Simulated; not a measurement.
# Sn2C2I3, a composed functional: a self-consistent calculation at fixed positions

Program: an electronic-structure code (development build), plane waves with its own PAW datasets. The cell is a known structure type with other elements put in, then strained and with its atoms displaced. It was generated, and needn't be a real material.

## Input

Lengths are in Å, energies in eV and positions fractional. Keys for the starting density, mixing and convergence are left out.

```yaml
crystal:
  lattice:
    - [0.126965, 0.002131, 4.968427]
    - [4.551991, -0.03733, 0.114664]
    - [2.129763, 9.790728, -2.422616]
  atoms:
    - { symbol: Sn, position: [0.384882, 0.593087, 0.725643] }
    - { symbol: Sn, position: [0.594557, 0.384456, 0.270308] }
    - { symbol: C, position: [0.459825, 0.036719, 0.876159] }
    - { symbol: C, position: [0.519599, 0.885209, 0.144877] }
    - { symbol: I, position: [0.034323, 0.554106, 0.993118] }
    - { symbol: I, position: [0.19977, 0.878416, 0.369462] }
    - { symbol: I, position: [0.817645, 0.193309, 0.626209] }
kpoints:
  mp_grid: { grid: [4, 4, 2], shift: [0.5, 0.0, 0.0] }
magnetization:
  spin_polarized: false
scf:
  occupations: { method: methfessel_paxton, width: 0.0286 }
  lower_state_search: "off"
hamiltonian:
  pseudopotentials: { kind: paw }
  xc:
    exchange: { pbe: { weight: 1.0, kappa: 0.492, mu: 0.1537 } }
    correlation: pbesol
basis:
  ecutwfc: 420
```

## Result

- Free energy: -34795.8185 eV per cell, -4970.8312 eV per atom (its zero depends on the PAW datasets)
- Energy extrapolated to zero smearing: -34795.8186 eV per cell
- Valence electrons: 87
- k-points at the start of the run: 16
- Spin: not polarised

Electrons near each atom are the smooth valence density's integral over a sphere (radii in Å: Sn 1.40, C 1.06, I 1.40). The spheres may overlap, only waves up to 11 Å⁻¹ are summed, and the values aren't ionic charges.

| Atom | Electrons |
|---|---|
| Sn 1 | 11.91 |
| Sn 2 | 11.98 |
| C 3 | 2.97 |
| C 4 | 3.05 |
| I 5 | 14.93 |
| I 6 | 15.00 |
| I 7 | 15.01 |

Long-wave Fourier components of the smooth valence density, as its integral over the cell times exp(-iG·r), in electrons:

| h k l | d, Å | Re | Im |
|---|---|---|---|
| 0 0 1 | 9.809 | -4.77 | 0.02 |
| 0 0 2 | 4.905 | -9.19 | 0.68 |
| 1 0 0 | 4.814 | -0.32 | -4.92 |
| 1 0 -1 | 4.810 | 8.80 | -5.48 |
| 0 1 0 | 4.446 | -9.48 | 1.26 |
| 0 1 1 | 4.413 | -11.4 | 2.69 |
| 1 0 1 | 3.957 | 0.58 | -0.09 |
| 1 0 -2 | 3.951 | 6.33 | -1.09 |
| 0 1 -1 | 3.763 | -19.0 | 11.3 |
| 0 1 2 | 3.704 | -12.1 | 8.80 |
| 1 1 0 | 3.441 | 24.8 | 0.81 |
| 1 -1 -1 | 3.271 | 21.7 | 2.73 |
| 0 0 3 | 3.270 | 30.2 | 3.08 |
| 1 1 -1 | 3.259 | -24.0 | 8.32 |

This state isn't known to be the ground state.
